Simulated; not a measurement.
# SbHf, PBEsol with spin-orbit coupling: a self-consistent calculation at fixed positions

Program: an electronic-structure code (development build), plane waves with its own PAW datasets. The cell is a known structure type with other elements put in, then strained and with its atoms displaced. It was generated, and needn't be a real material.

## Input

Lengths are in Å, energies in eV and positions fractional. Keys for the starting density, mixing and convergence are left out.

```yaml
crystal:
  lattice:
    - [0.054676, 2.907172, 2.959977]
    - [3.040238, 0.032107, 2.982547]
    - [3.025766, 2.91527, 0.046578]
  atoms:
    - { symbol: Sb, position: [0.99921, 0.015527, 0.989233] }
    - { symbol: Hf, position: [0.440163, 0.484732, 0.580414] }
kpoints:
  mp_grid: { grid: [5, 5, 5], shift: [0.0, 0.5, 0.0] }
magnetization:
  noncollinear: true
  spin_orbit: true
scf:
  occupations: { method: methfessel_paxton, width: 0.0167 }
hamiltonian:
  pseudopotentials: { kind: paw_fr }
  xc: pbesol
basis:
  ecutwfc: 420
```

## Result

- Free energy: -22026.9680 eV per cell, -11013.4840 eV per atom (its zero depends on the PAW datasets)
- Energy extrapolated to zero smearing: -22026.9680 eV per cell
- Valence electrons: 41
- k-points at the start of the run: 63
- Spin: spinor wavefunctions, with every site's spin moment under 0.01 μB

Electrons near each atom are the smooth valence density's integral over a sphere (radii in Å: Sb 1.40, Hf 1.40). The spheres may overlap, only waves up to 11 Å⁻¹ are summed, and the values aren't ionic charges.

| Atom | Electrons |
|---|---|
| Sb 1 | 13.39 |
| Hf 2 | 23.89 |

Long-wave Fourier components of the smooth valence density, as its integral over the cell times exp(-iG·r), in electrons:

| h k l | d, Å | Re | Im |
|---|---|---|---|
| 1 1 1 | 3.455 | -8.88 | 0.38 |
| 0 1 0 | 3.405 | -8.81 | -2.77 |
| 0 0 1 | 3.385 | -6.51 | 9.75 |
| 1 0 0 | 3.373 | -7.52 | -6.82 |
| 0 1 1 | 3.005 | 24.8 | -7.19 |
| 1 1 0 | 2.947 | 23.9 | 6.99 |
| 1 0 1 | 2.895 | 25.3 | -1.56 |
| 1 2 1 | 2.129 | 19.2 | 0.04 |
| 1 1 2 | 2.099 | 17.2 | -6.30 |
| 1 0 -1 | 2.080 | 14.2 | 9.42 |
| 2 1 1 | 2.074 | 18.0 | 4.12 |
| 1 -1 0 | 2.071 | 18.2 | 4.12 |
| 0 1 -1 | 2.057 | 16.3 | 6.09 |
| 1 2 2 | 1.822 | -4.66 | 4.31 |

This state isn't known to be the ground state.
